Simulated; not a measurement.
# Ni4Th2, PBE +U with spin-orbit coupling: a self-consistent calculation at fixed positions

Program: an electronic-structure code (development build), plane waves with its own PAW datasets. The cell matches entry 2310350 of the Crystallography Open Database, at 1.033 times its volume per atom.

## Input

Lengths are in Å, energies in eV and positions fractional. Keys for the starting density, mixing and convergence are left out.

```yaml
crystal:
  lattice:
    - [8.00645668, 0.0, 0.0]
    - [-2.00161417, 3.46689684, 0.0]
    - [0.0, 0.0, 3.88596206]
  atoms:
    - { symbol: Ni, position: [0.16665, 0.6667, 0.5], spin: 2, spin_axis: [0.0, 0.0, 1.0] }
    - { symbol: Ni, position: [0.66665, 0.6667, 0.5], spin: 2, spin_axis: [0.0, 0.0, 1.0] }
    - { symbol: Ni, position: [0.3333, 0.3333, 0.5], spin: 2, spin_axis: [0.0, 0.0, 1.0] }
    - { symbol: Ni, position: [0.8333, 0.3333, 0.5], spin: 2, spin_axis: [0.0, 0.0, 1.0] }
    - { symbol: Th, position: [0.0, 0.0, 0.0] }
    - { symbol: Th, position: [0.5, 0.0, 0.0] }
kpoints:
  mp_grid: { grid: [3, 5, 5], shift: [0.0, 0.5, 0.0] }
magnetization:
  noncollinear: true
  spin_orbit: true
scf:
  occupations: { method: fermi_dirac }
hamiltonian:
  pseudopotentials: { kind: paw_fr }
  xc: pbe
  hubbard:
    projectors: all-electron-ortho-atomic
    sites: [{ species: Ni, l: d, u_eff: 3.27 }]
basis:
  ecutwfc: 420
```

## Result

- Free energy: -49970.3531 eV per cell, -8328.3922 eV per atom (its zero depends on the PAW datasets)
- Energy extrapolated to zero smearing: -49970.2734 eV per cell
- Valence electrons: 96
- k-points at the start of the run: 45
- Spin: spinor wavefunctions, with every site's spin moment under 0.01 μB

Electrons near each atom are the smooth valence density's integral over a sphere (radii in Å: Ni 1.38, Th 1.40). The spheres may overlap, only waves up to 11 Å⁻¹ are summed, and the values aren't ionic charges.

| Atom | Electrons |
|---|---|
| Ni 1 | 17.94 |
| Ni 2 | 17.94 |
| Ni 3 | 17.94 |
| Ni 4 | 17.94 |
| Th 5 | 8.48 |
| Th 6 | 8.48 |

Eigenvalues of the Hubbard occupation matrices (spin and orbital together):

- Ni 1 3d: 0.86 0.86 0.88 0.88 0.89 0.89 0.92 0.92 0.92 0.92
- Ni 2 3d: 0.86 0.86 0.88 0.88 0.89 0.89 0.92 0.92 0.92 0.92
- Ni 3 3d: 0.86 0.86 0.88 0.88 0.89 0.89 0.92 0.92 0.92 0.92
- Ni 4 3d: 0.86 0.86 0.88 0.88 0.89 0.89 0.92 0.92 0.92 0.92

Long-wave Fourier components of the smooth valence density, as its integral over the cell times exp(-iG·r), in electrons:

| h k l | d, Å | Re | Im |
|---|---|---|---|
| 0 0 1 | 3.886 | -49.0 | 0.00 |
| 2 0 0 | 3.467 | -19.2 | -0.01 |
| 2 -1 0 | 3.467 | -19.2 | -0.01 |
| 0 1 0 | 3.467 | -19.2 | 0.00 |
| 2 0 1 | 2.587 | 30.6 | 0.01 |
| 2 0 -1 | 2.587 | 30.6 | 0.01 |
| 2 -1 1 | 2.587 | 30.6 | 0.01 |
| 2 -1 -1 | 2.587 | 30.6 | 0.01 |
| 0 1 1 | 2.587 | 30.6 | 0.00 |
| 0 1 -1 | 2.587 | 30.6 | 0.00 |
| 4 -1 0 | 2.002 | 44.1 | 0.03 |
| 2 1 0 | 2.002 | 44.1 | 0.01 |
| 2 -2 0 | 2.002 | 44.1 | 0.01 |
| 0 0 2 | 1.943 | 42.6 | 0.00 |

This state isn't known to be the ground state.
